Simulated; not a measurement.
# HfPb3, r2SCAN: a self-consistent calculation at fixed positions

Program: an electronic-structure code (development build), plane waves with its own PAW datasets. The cell is a known structure type with other elements put in, then strained and with its atoms displaced. It was generated, and needn't be a real material.

## Input

Lengths are in Å, energies in eV and positions fractional. Keys for the starting density, mixing and convergence are left out.

```yaml
crystal:
  lattice:
    - [4.963038, 0.037183, 0.117105]
    - [0.037183, 4.905299, 0.018288]
    - [0.117105, 0.018288, 4.650641]
  atoms:
    - { symbol: Hf, position: [0.995492, 0.002587, 0.987655] }
    - { symbol: Pb, position: [0.999296, 0.506395, 0.513006] }
    - { symbol: Pb, position: [0.50355, 0.006028, 0.484689] }
    - { symbol: Pb, position: [0.502133, 0.503912, 0.000269] }
kpoints:
  mp_grid: { grid: [4, 4, 4], shift: [0.5, 0.0, 0.0] }
magnetization:
  spin_polarized: false
scf:
  occupations: { method: fermi_dirac }
  lower_state_search: "off"
hamiltonian:
  pseudopotentials: { kind: paw }
  xc: r2scan
basis:
  ecutwfc: 500
```

## Result

- Free energy: -51494.5345 eV per cell, -12873.6336 eV per atom (its zero depends on the PAW datasets)
- Energy extrapolated to zero smearing: -51494.4799 eV per cell
- Valence electrons: 68
- k-points at the start of the run: 32
- Spin: not polarised

Electrons near each atom are the smooth valence density's integral over a sphere (radii in Å: Hf 1.40, Pb 1.40). The spheres may overlap, only waves up to 11 Å⁻¹ are summed, and the values aren't ionic charges.

| Atom | Electrons |
|---|---|
| Hf 1 | 23.62 |
| Pb 2 | 12.05 |
| Pb 3 | 12.05 |
| Pb 4 | 12.04 |

Long-wave Fourier components of the smooth valence density, as its integral over the cell times exp(-iG·r), in electrons:

| h k l | d, Å | Re | Im |
|---|---|---|---|
| 1 0 0 | 4.958 | 11.0 | 1.06 |
| 0 1 0 | 4.905 | 11.0 | -0.06 |
| 0 0 1 | 4.646 | 10.9 | 1.50 |
| 1 1 0 | 3.513 | 10.2 | 0.75 |
| 1 0 1 | 3.476 | 10.1 | 3.44 |
| 1 -1 0 | 3.461 | 10.1 | 0.42 |
| 0 1 1 | 3.385 | 10.0 | -0.14 |
| 0 1 -1 | 3.361 | 10.0 | -0.08 |
| 1 0 -1 | 3.311 | 9.92 | -2.49 |
| 1 1 1 | 2.857 | 37.9 | 0.66 |
| 1 -1 1 | 2.815 | 37.3 | 2.62 |
| 1 1 -1 | 2.750 | 36.5 | -2.05 |
| 1 -1 -1 | 2.738 | 36.3 | -0.14 |
| 2 0 0 | 2.479 | 32.8 | 0.49 |

This state isn't known to be the ground state.
